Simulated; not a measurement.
# Ni4Sn4Dy4, r2SCAN: a self-consistent calculation at fixed positions

Program: an electronic-structure code (development build), plane waves with its own PAW datasets. The cell is a known structure type with other elements put in, at an estimated volume. It was generated, and needn't be a real material.

## Input

Lengths are in Å, energies in eV and positions fractional. Keys for the starting density, mixing and convergence are left out.

```yaml
crystal:
  lattice:
    - [7.1253157, 0.0, 0.0]
    - [0.0, 4.52650708, 0.0]
    - [0.0, 0.0, 7.44195152]
  atoms:
    - { symbol: Ni, position: [0.161, 0.25, 0.561] }
    - { symbol: Ni, position: [0.339, 0.75, 0.061] }
    - { symbol: Ni, position: [0.661, 0.25, 0.939] }
    - { symbol: Ni, position: [0.839, 0.75, 0.439] }
    - { symbol: Sn, position: [0.83, 0.25, 0.574] }
    - { symbol: Sn, position: [0.67, 0.75, 0.074] }
    - { symbol: Sn, position: [0.33, 0.25, 0.926] }
    - { symbol: Sn, position: [0.17, 0.75, 0.426] }
    - { symbol: Dy, position: [0.026, 0.25, 0.206] }
    - { symbol: Dy, position: [0.474, 0.75, 0.706] }
    - { symbol: Dy, position: [0.526, 0.25, 0.294] }
    - { symbol: Dy, position: [0.974, 0.75, 0.794] }
kpoints:
  mp_grid: { grid: [3, 4, 3], shift: [0.5, 0.5, 0.5] }
magnetization:
  spin_polarized: false
scf:
  occupations: { method: fermi_dirac }
hamiltonian:
  pseudopotentials: { kind: paw }
  xc: r2scan
basis:
  ecutwfc: 500
```

## Result

- Free energy: -89994.3680 eV per cell, -7499.5307 eV per atom (its zero depends on the PAW datasets)
- Energy extrapolated to zero smearing: -89993.7411 eV per cell
- Valence electrons: 208
- k-points at the start of the run: 18 (the crystal's symmetry wasn't imposed)
- Spin: not polarised

Electrons near each atom are the smooth valence density's integral over a sphere (radii in Å: Ni 1.38, Sn 1.40, Dy 1.40). The spheres may overlap, only waves up to 11 Å⁻¹ are summed, and the values aren't ionic charges.

| Atom | Electrons |
|---|---|
| Ni 1 | 17.88 |
| Ni 2 | 17.87 |
| Ni 3 | 17.87 |
| Ni 4 | 17.88 |
| Sn 5 | 12.67 |
| Sn 6 | 12.67 |
| Sn 7 | 12.67 |
| Sn 8 | 12.67 |
| Dy 9 | 17.92 |
| Dy 10 | 17.92 |
| Dy 11 | 17.92 |
| Dy 12 | 17.92 |

Long-wave Fourier components of the smooth valence density, as its integral over the cell times exp(-iG·r), in electrons:

| h k l | d, Å | Re | Im |
|---|---|---|---|
| 1 0 1 | 5.147 | -33.9 | 0.00 |
| 1 0 -1 | 5.147 | -33.9 | 0.00 |
| 0 1 1 | 3.867 | -16.2 | 0.00 |
| 0 1 -1 | 3.867 | 16.2 | 0.00 |
| 0 0 2 | 3.721 | 16.9 | 0.00 |
| 2 0 0 | 3.563 | 7.33 | 0.00 |
| 1 1 1 | 3.399 | 14.7 | 0.00 |
| 1 1 -1 | 3.399 | 14.7 | 0.00 |
| 1 -1 1 | 3.399 | -14.7 | 0.00 |
| 1 -1 -1 | 3.399 | -14.7 | 0.00 |
| 1 0 2 | 3.298 | -13.2 | 0.00 |
| 1 0 -2 | 3.298 | 13.2 | 0.00 |
| 2 0 1 | 3.213 | -10.6 | 0.00 |
| 2 0 -1 | 3.213 | 10.6 | 0.00 |

This state isn't known to be the ground state.
